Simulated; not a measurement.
# I2, PBE: a self-consistent calculation at fixed positions

Program: an electronic-structure code (development build), plane waves with its own PAW datasets. The system is an isolated atom, molecule or cluster in a periodic box.

## Input

Lengths are in Å, energies in eV and positions fractional. Keys for the starting density, mixing and convergence are left out.

```yaml
crystal:
  lattice:
    - [11.940268, 0.0, 0.0]
    - [0.0, 11.940268, 0.0]
    - [0.0, 0.0, 11.940268]
  atoms:
    - { symbol: I, position: [0.5, 0.5, 0.298448597], spin: 2.0 }
    - { symbol: I, position: [0.5, 0.5, 0.701551403] }
kpoints:
  mp_grid: { grid: [1, 1, 1], shift: [0.0, 0.0, 0.0] }
magnetization:
  spin_polarized: true
scf:
  occupations: { method: fermi_dirac }
hamiltonian:
  pseudopotentials: { kind: paw }
  xc: pbe
basis:
  ecutwfc: 420
```

## Result

- Free energy: -15023.5653 eV per cell, -7511.7827 eV per atom (its zero depends on the PAW datasets)
- Energy extrapolated to zero smearing: -15023.3992 eV per cell
- Valence electrons: 34
- k-points at the start of the run: 1
- Spin: collinear
- Total spin moment of the cell: about 2.0 μB

Electrons near each atom are the smooth valence density's integral over a sphere (radii in Å: I 1.40). The spheres may overlap, only waves up to 11 Å⁻¹ are summed, and the values aren't ionic charges. The spin moments are the program's own, from other spheres that don't overlap.

| Atom | Electrons | Spin moment, μB |
|---|---|---|
| I 1 | 14.88 | 0.95 |
| I 2 | 14.88 | 0.95 |

Long-wave Fourier components of the smooth valence density, as its integral over the cell times exp(-iG·r), in electrons:

| h k l | d, Å | Re | Im |
|---|---|---|---|
| 0 0 1 | 11.940 | -9.80 | 0.00 |
| 0 1 0 | 11.940 | -32.7 | 0.00 |
| 1 0 0 | 11.940 | -32.7 | 0.00 |
| 0 1 1 | 8.443 | 9.42 | 0.00 |
| 0 1 -1 | 8.443 | 9.42 | 0.00 |
| 1 0 1 | 8.443 | 9.42 | 0.00 |
| 1 0 -1 | 8.443 | 9.42 | 0.00 |
| 1 1 0 | 8.443 | 31.4 | 0.00 |
| 1 -1 0 | 8.443 | 31.4 | 0.00 |
| 1 1 1 | 6.894 | -9.07 | 0.00 |
| 1 1 -1 | 6.894 | -9.07 | 0.00 |
| 1 -1 1 | 6.894 | -9.07 | 0.00 |
| 1 -1 -1 | 6.894 | -9.07 | 0.00 |
| 0 0 2 | 5.970 | -23.9 | 0.00 |

This state isn't known to be the ground state.
